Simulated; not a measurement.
# Hg2Cl2S2, a composed functional: a self-consistent calculation at fixed positions

Program: an electronic-structure code (development build), plane waves with its own PAW datasets. The cell is a known structure type with other elements put in, at an estimated volume. It was generated, and needn't be a real material.

## Input

Lengths are in Å, energies in eV and positions fractional. Keys for the starting density, mixing and convergence are left out.

```yaml
crystal:
  lattice:
    - [6.081176, 0.0, 0.0]
    - [0.0, 4.167997, 0.0]
    - [-0.197565, 0.0, 8.5094]
  atoms:
    - { symbol: Hg, position: [0.049, 0.25, 0.202] }
    - { symbol: Hg, position: [0.951, 0.75, 0.798] }
    - { symbol: Cl, position: [0.737, 0.25, 0.027] }
    - { symbol: Cl, position: [0.263, 0.75, 0.973] }
    - { symbol: S, position: [0.351, 0.25, 0.364] }
    - { symbol: S, position: [0.649, 0.75, 0.636] }
kpoints:
  mp_grid: { grid: [3, 4, 2], shift: [0.5, 0.5, 0.0] }
magnetization:
  spin_polarized: false
scf:
  occupations: { method: gaussian, width: 0.0356 }
  lower_state_search: "off"
hamiltonian:
  pseudopotentials: { kind: paw }
  xc: { exchange: { b88: 0.86, rpw86: 0.14 }, correlation: pbe }
basis:
  ecutwfc: 420
```

## Result

- Free energy: -31704.6532 eV per cell, -5284.1089 eV per atom (its zero depends on the PAW datasets)
- Energy extrapolated to zero smearing: -31704.6481 eV per cell
- Valence electrons: 66
- k-points at the start of the run: 8
- Spin: not polarised

Electrons near each atom are the smooth valence density's integral over a sphere (radii in Å: Hg 1.40, Cl 1.28, S 1.32). The spheres may overlap, only waves up to 11 Å⁻¹ are summed, and the values aren't ionic charges.

| Atom | Electrons |
|---|---|
| Hg 1 | 18.62 |
| Hg 2 | 18.62 |
| Cl 3 | 6.17 |
| Cl 4 | 6.17 |
| S 5 | 5.06 |
| S 6 | 5.06 |

Long-wave Fourier components of the smooth valence density, as its integral over the cell times exp(-iG·r), in electrons:

| h k l | d, Å | Re | Im |
|---|---|---|---|
| 0 0 1 | 8.509 | 16.7 | 0.00 |
| 1 0 0 | 6.080 | 26.4 | 0.00 |
| 1 0 -1 | 5.002 | 25.0 | 0.00 |
| 1 0 1 | 4.893 | -1.23 | 0.00 |
| 0 0 2 | 4.255 | -17.1 | 0.00 |
| 0 1 1 | 3.743 | -34.4 | 0.00 |
| 0 1 -1 | 3.743 | 34.4 | 0.00 |
| 1 0 -2 | 3.525 | -25.1 | 0.00 |
| 1 0 2 | 3.449 | -18.5 | 0.00 |
| 1 1 0 | 3.438 | -5.22 | 0.00 |
| 1 -1 0 | 3.438 | 5.22 | 0.00 |
| 1 1 -1 | 3.202 | 29.3 | 0.00 |
| 1 -1 -1 | 3.202 | -29.3 | 0.00 |
| 1 1 1 | 3.173 | -13.1 | 0.00 |

This state isn't known to be the ground state.
